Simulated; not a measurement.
# YAs, revPBE: a self-consistent calculation at fixed positions

Program: an electronic-structure code (development build), plane waves with its own PAW datasets. The cell is a known structure type with other elements put in, then strained and with its atoms displaced. It was generated, and needn't be a real material.

## Input

Lengths are in Å, energies in eV and positions fractional. Keys for the starting density, mixing and convergence are left out.

```yaml
crystal:
  lattice:
    - [-0.013711, 2.843108, 2.870472]
    - [2.88695, -0.031748, 2.888509]
    - [2.885383, 2.859578, -0.030181]
  atoms:
    - { symbol: "Y", position: [0.492062, 0.415903, 0.44491] }
    - { symbol: As, position: [0.977399, 0.029689, 0.993125] }
kpoints:
  mp_grid: { grid: [5, 5, 5], shift: [0.0, 0.0, 0.0] }
magnetization:
  spin_polarized: false
scf:
  occupations: { method: fermi_dirac, width: 0.066 }
  lower_state_search: "off"
hamiltonian:
  pseudopotentials: { kind: paw }
  xc: revpbe
basis:
  ecutwfc: 420
```

## Result

- Free energy: -8715.9875 eV per cell, -4357.9937 eV per atom (its zero depends on the PAW datasets)
- Energy extrapolated to zero smearing: -8715.9875 eV per cell
- Valence electrons: 26
- k-points at the start of the run: 63
- Spin: not polarised

Electrons near each atom are the smooth valence density's integral over a sphere (radii in Å: Y 1.40, As 1.40). The spheres may overlap, only waves up to 11 Å⁻¹ are summed, and the values aren't ionic charges.

| Atom | Electrons |
|---|---|
| Y 1 | 9.03 |
| As 2 | 14.40 |

Long-wave Fourier components of the smooth valence density, as its integral over the cell times exp(-iG·r), in electrons:

| h k l | d, Å | Re | Im |
|---|---|---|---|
| 0 1 0 | 3.351 | 5.60 | -5.03 |
| 0 0 1 | 3.348 | 5.32 | -1.54 |
| 1 0 0 | 3.323 | 4.87 | 1.24 |
| 1 1 1 | 3.302 | 7.30 | -4.72 |
| 1 1 0 | 2.894 | 14.1 | 2.29 |
| 0 1 1 | 2.893 | 13.0 | 2.37 |
| 1 0 1 | 2.867 | 14.3 | 3.73 |
| 0 1 -1 | 2.054 | 10.1 | -1.12 |
| 1 0 -1 | 2.050 | 10.0 | -0.13 |
| 1 -1 0 | 2.042 | 9.47 | 1.00 |
| 1 2 1 | 2.042 | 7.49 | 1.58 |
| 1 1 2 | 2.031 | 8.08 | 3.09 |
| 2 1 1 | 2.020 | 8.76 | 3.42 |
| 1 1 -1 | 1.753 | 4.01 | -0.99 |

This state isn't known to be the ground state.
